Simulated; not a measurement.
# K2BHf6, a composed functional: a self-consistent calculation at fixed positions

Program: an electronic-structure code (development build), plane waves with its own PAW datasets. The cell is a known structure type with other elements put in, at an estimated volume. It was generated, and needn't be a real material.

## Input

Lengths are in Å, energies in eV and positions fractional. Keys for the starting density, mixing and convergence are left out.

```yaml
crystal:
  lattice:
    - [0.0, 4.521628, 4.521628]
    - [4.521628, 0.0, 4.521628]
    - [4.521628, 4.521628, 0.0]
  atoms:
    - { symbol: K, position: [0.25, 0.25, 0.25] }
    - { symbol: K, position: [0.75, 0.75, 0.75] }
    - { symbol: B, position: [0.0, 0.0, 0.0] }
    - { symbol: Hf, position: [0.757, 0.243, 0.243] }
    - { symbol: Hf, position: [0.243, 0.757, 0.243] }
    - { symbol: Hf, position: [0.243, 0.757, 0.757] }
    - { symbol: Hf, position: [0.757, 0.243, 0.757] }
    - { symbol: Hf, position: [0.243, 0.243, 0.757] }
    - { symbol: Hf, position: [0.757, 0.757, 0.243] }
kpoints:
  mp_grid: { grid: [4, 4, 4], shift: [0.0, 0.0, 0.0] }
magnetization:
  spin_polarized: false
scf:
  occupations: { method: fermi_dirac }
  lower_state_search: "off"
hamiltonian:
  pseudopotentials: { kind: paw }
  xc: { exchange: r2scan, correlation: pbe }
basis:
  ecutwfc: 500
```

## Result

- Free energy: -97617.2974 eV per cell, -10846.3664 eV per atom (its zero depends on the PAW datasets)
- Energy extrapolated to zero smearing: -97617.1598 eV per cell
- Valence electrons: 177
- k-points at the start of the run: 8
- Spin: not polarised

Electrons near each atom are the smooth valence density's integral over a sphere (radii in Å: K 1.40, B 1.15, Hf 1.40). The spheres may overlap, only waves up to 11 Å⁻¹ are summed, and the values aren't ionic charges.

| Atom | Electrons |
|---|---|
| K 1 | 8.18 |
| K 2 | 8.18 |
| B 3 | 3.58 |
| Hf 4 | 24.08 |
| Hf 5 | 24.08 |
| Hf 6 | 24.08 |
| Hf 7 | 24.08 |
| Hf 8 | 24.08 |
| Hf 9 | 24.08 |

Long-wave Fourier components of the smooth valence density, as its integral over the cell times exp(-iG·r), in electrons:

| h k l | d, Å | Re | Im |
|---|---|---|---|
| 0 0 1 | 5.221 | 8.43 | 0.00 |
| 0 1 0 | 5.221 | 8.43 | 0.00 |
| 1 0 0 | 5.221 | 8.43 | 0.00 |
| 1 1 1 | 5.221 | 8.43 | 0.00 |
| 0 1 1 | 4.522 | 31.8 | 0.00 |
| 1 0 1 | 4.522 | 31.8 | 0.00 |
| 1 1 0 | 4.522 | 31.8 | 0.00 |
| 0 1 -1 | 3.197 | -23.5 | 0.00 |
| 1 0 -1 | 3.197 | -23.5 | 0.00 |
| 1 1 2 | 3.197 | -23.5 | 0.00 |
| 1 2 1 | 3.197 | -23.5 | 0.00 |
| 1 -1 0 | 3.197 | -23.5 | 0.00 |
| 2 1 1 | 3.197 | -23.5 | 0.00 |
| 0 1 2 | 2.727 | -0.24 | 0.00 |

This state isn't known to be the ground state.
